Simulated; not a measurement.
# Sc2AlO2C2, HSE06: a self-consistent calculation at fixed positions

Program: an electronic-structure code (development build), plane waves with its own PAW datasets. The cell is a crystal's, with a point defect. It was generated, and needn't be a real material.

## Input

Lengths are in Å, energies in eV and positions fractional. Keys for the starting density, mixing and convergence are left out.

```yaml
crystal:
  lattice:
    - [1.635951, 2.837513, 0.013213]
    - [-1.64059, 2.840192, 0.005692]
    - [0.024707, -1.858957, 10.06838]
  atoms:
    - { symbol: Sc, position: [0.913728, 0.080122, 0.999739] }
    - { symbol: Sc, position: [0.512523, 0.519809, 0.502445] }
    - { symbol: Al, position: [0.76867, 0.746292, 0.225815] }
    - { symbol: O, position: [0.183638, 0.201534, 0.598097] }
    - { symbol: O, position: [0.776417, 0.813462, 0.432138] }
    - { symbol: C, position: [0.611477, 0.577936, 0.853982] }
    - { symbol: C, position: [0.416587, 0.387462, 0.158373] }
kpoints:
  mp_grid: { grid: [5, 5, 1], shift: [0, 0, 0] }
magnetization:
  spin_polarized: false
scf:
  occupations: { method: fermi_dirac }
hamiltonian:
  pseudopotentials: { kind: paw }
  xc: hse06
total_charge: 1
basis:
  ecutwfc: 420
```

## Result

The hybrid ran on the mesh above. Its free energy and density were then corrected to a 6×6×2 mesh, by adding the change that a PBE run showed between the two meshes.

- Free energy: -6451.7958 eV per cell, -921.6851 eV per atom (its zero depends on the PAW datasets)
- Valence electrons: 44
- k-points at the start of the run: 13
- Spin: not polarised

Electrons near each atom are the smooth valence density's integral over a sphere (radii in Å: Sc 1.40, Al 1.40, O 0.95, C 1.06). The spheres may overlap, only waves up to 11 Å⁻¹ are summed, and the values aren't ionic charges.

| Atom | Electrons |
|---|---|
| Sc 1 | 9.63 |
| Sc 2 | 10.26 |
| Al 3 | 2.65 |
| O 4 | 5.54 |
| O 5 | 5.80 |
| C 6 | 3.03 |
| C 7 | 3.84 |

Long-wave Fourier components of the smooth valence density, as its integral over the cell times exp(-iG·r), in electrons:

| h k l | d, Å | Re | Im |
|---|---|---|---|
| 0 0 1 | 10.074 | -5.40 | -1.57 |
| 0 0 2 | 5.037 | 18.9 | -1.98 |
| 0 0 3 | 3.358 | -5.45 | 1.40 |
| 0 1 0 | 2.827 | -1.14 | -2.55 |
| 1 0 0 | 2.825 | -1.81 | 4.45 |
| 1 1 -1 | 2.825 | 1.10 | 1.67 |
| 1 1 0 | 2.793 | 5.93 | -0.99 |
| 0 1 -1 | 2.791 | 3.97 | -4.31 |
| 1 0 -1 | 2.784 | 4.47 | 0.95 |
| 1 0 1 | 2.661 | 8.85 | 3.08 |
| 0 1 1 | 2.658 | 8.55 | -3.81 |
| 1 1 -2 | 2.652 | 8.34 | -1.01 |
| 1 1 1 | 2.576 | 11.6 | 1.43 |
| 0 1 -2 | 2.571 | 9.95 | -0.67 |

This state isn't known to be the ground state.
